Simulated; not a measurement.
# NBiCa3, r2SCAN: a self-consistent calculation at fixed positions

Program: an electronic-structure code (development build), plane waves with its own PAW datasets. The cell is strained, with displaced atoms. It was generated, and needn't be a real material.

## Input

Lengths are in Å, energies in eV and positions fractional. Keys for the starting density, mixing and convergence are left out.

```yaml
crystal:
  lattice:
    - [4.856132, 0.071104, 0.110025]
    - [0.071104, 4.910331, -0.053307]
    - [0.110025, -0.053307, 5.076756]
  atoms:
    - { symbol: "N", position: [0.544133, 0.528054, 0.473002] }
    - { symbol: Bi, position: [0.946843, 0.991265, 0.040565] }
    - { symbol: Ca, position: [0.051372, 0.515155, 0.500376] }
    - { symbol: Ca, position: [0.425605, 0.01826, 0.490768] }
    - { symbol: Ca, position: [0.501308, 0.494326, 0.964103] }
kpoints:
  mp_grid: { grid: [4, 4, 4], shift: [0.0, 0.5, 0.5] }
magnetization:
  spin_polarized: false
scf:
  occupations: { method: fermi_dirac }
  lower_state_search: "off"
hamiltonian:
  pseudopotentials: { kind: paw }
  xc: r2scan
basis:
  ecutwfc: 500
```

## Result

- Free energy: -18265.7544 eV per cell, -3653.1509 eV per atom (its zero depends on the PAW datasets)
- Energy extrapolated to zero smearing: -18265.7543 eV per cell
- Valence electrons: 50
- k-points at the start of the run: 32
- Spin: not polarised

Electrons near each atom are the smooth valence density's integral over a sphere (radii in Å: N 1.02, Bi 1.40, Ca 1.40). The spheres may overlap, only waves up to 11 Å⁻¹ are summed, and the values aren't ionic charges.

| Atom | Electrons |
|---|---|
| N 1 | 4.72 |
| Bi 2 | 13.01 |
| Ca 3 | 8.54 |
| Ca 4 | 8.50 |
| Ca 5 | 8.46 |

Long-wave Fourier components of the smooth valence density, as the integral over the cell of the density times exp(-iG·r), in electrons:

| h k l | d, Å | Re | Im |
|---|---|---|---|
| 0 0 1 | 5.072 | -1.07 | -2.49 |
| 0 1 0 | 4.908 | -0.59 | 1.05 |
| 1 0 0 | 4.851 | -0.66 | -0.69 |
| 1 0 1 | 3.587 | 6.80 | 4.18 |
| 0 1 -1 | 3.567 | 6.71 | 3.19 |
| 1 1 0 | 3.503 | 6.91 | 2.28 |
| 0 1 1 | 3.488 | 7.04 | -3.75 |
| 1 0 -1 | 3.430 | 4.98 | 9.18 |
| 1 -1 0 | 3.400 | 7.62 | -0.18 |
| 1 1 1 | 2.905 | 19.5 | 3.31 |
| 1 -1 1 | 2.887 | 19.1 | 2.94 |
| 1 1 -1 | 2.860 | 18.5 | 4.77 |
| 1 -1 -1 | 2.765 | 17.7 | 4.55 |
| 0 0 2 | 2.536 | 22.3 | 0.49 |

This state isn't known to be the ground state.
